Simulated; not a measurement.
# RbO3Cl, LDA: a self-consistent calculation at fixed positions

Program: an electronic-structure code (development build), plane waves with its own PAW datasets. The cell is strained, with displaced atoms. It was generated, and needn't be a real material.

## Input

Lengths are in Å, energies in eV and positions fractional. Keys for the starting density, mixing and convergence are left out.

```yaml
crystal:
  lattice:
    - [3.079064, 1.655388, 2.759533]
    - [-3.168338, 1.825253, 2.749697]
    - [0.10247, -3.54966, 2.799169]
  atoms:
    - { symbol: Rb, position: [0.979556, 0.996094, 0.004285] }
    - { symbol: O, position: [0.521802, 0.136304, 0.529655] }
    - { symbol: O, position: [0.539174, 0.522119, 0.15347] }
    - { symbol: O, position: [0.13187, 0.541103, 0.551236] }
    - { symbol: Cl, position: [0.468929, 0.457839, 0.459985] }
kpoints:
  mp_grid: { grid: [4, 4, 4], shift: [0.0, 0.0, 0.0] }
magnetization:
  spin_polarized: false
scf:
  occupations: { method: fermi_dirac, width: 0.0141 }
  lower_state_search: "off"
hamiltonian:
  pseudopotentials: { kind: paw }
  xc: lda
basis:
  ecutwfc: 420
```

## Result

- Free energy: -5876.4911 eV per cell, -1175.2982 eV per atom (its zero depends on the PAW datasets)
- Energy extrapolated to zero smearing: -5876.4911 eV per cell
- Valence electrons: 34
- k-points at the start of the run: 36
- Spin: not polarised

Electrons near each atom are the smooth valence density's integral over a sphere (radii in Å: Rb 1.40, O 0.95, Cl 1.28). The spheres may overlap, only waves up to 11 Å⁻¹ are summed, and the values aren't ionic charges.

| Atom | Electrons |
|---|---|
| Rb 1 | 7.43 |
| O 2 | 5.82 |
| O 3 | 5.99 |
| O 4 | 5.76 |
| Cl 5 | 9.12 |

Long-wave Fourier components of the smooth valence density, as its integral over the cell times exp(-iG·r), in electrons:

| h k l | d, Å | Re | Im |
|---|---|---|---|
| 0 1 0 | 4.567 | -5.43 | -2.97 |
| 0 0 1 | 4.492 | -5.79 | -2.93 |
| 1 0 0 | 4.425 | -5.37 | -1.98 |
| 1 0 1 | 3.334 | 8.86 | 9.12 |
| 0 1 1 | 3.267 | 7.16 | 7.21 |
| 1 1 0 | 3.239 | 7.27 | 8.37 |
| 0 1 -1 | 3.142 | 5.58 | 0.06 |
| 1 -1 0 | 3.120 | 4.87 | -0.82 |
| 1 0 -1 | 2.998 | 4.41 | -0.07 |
| 1 1 1 | 2.769 | 4.74 | -13.2 |
| 1 -1 1 | 2.622 | 8.80 | -4.72 |
| 1 -1 -1 | 2.507 | 9.55 | 6.11 |
| 1 1 -1 | 2.506 | 9.45 | -3.17 |
| 0 2 0 | 2.284 | 10.2 | -5.25 |

This state isn't known to be the ground state.
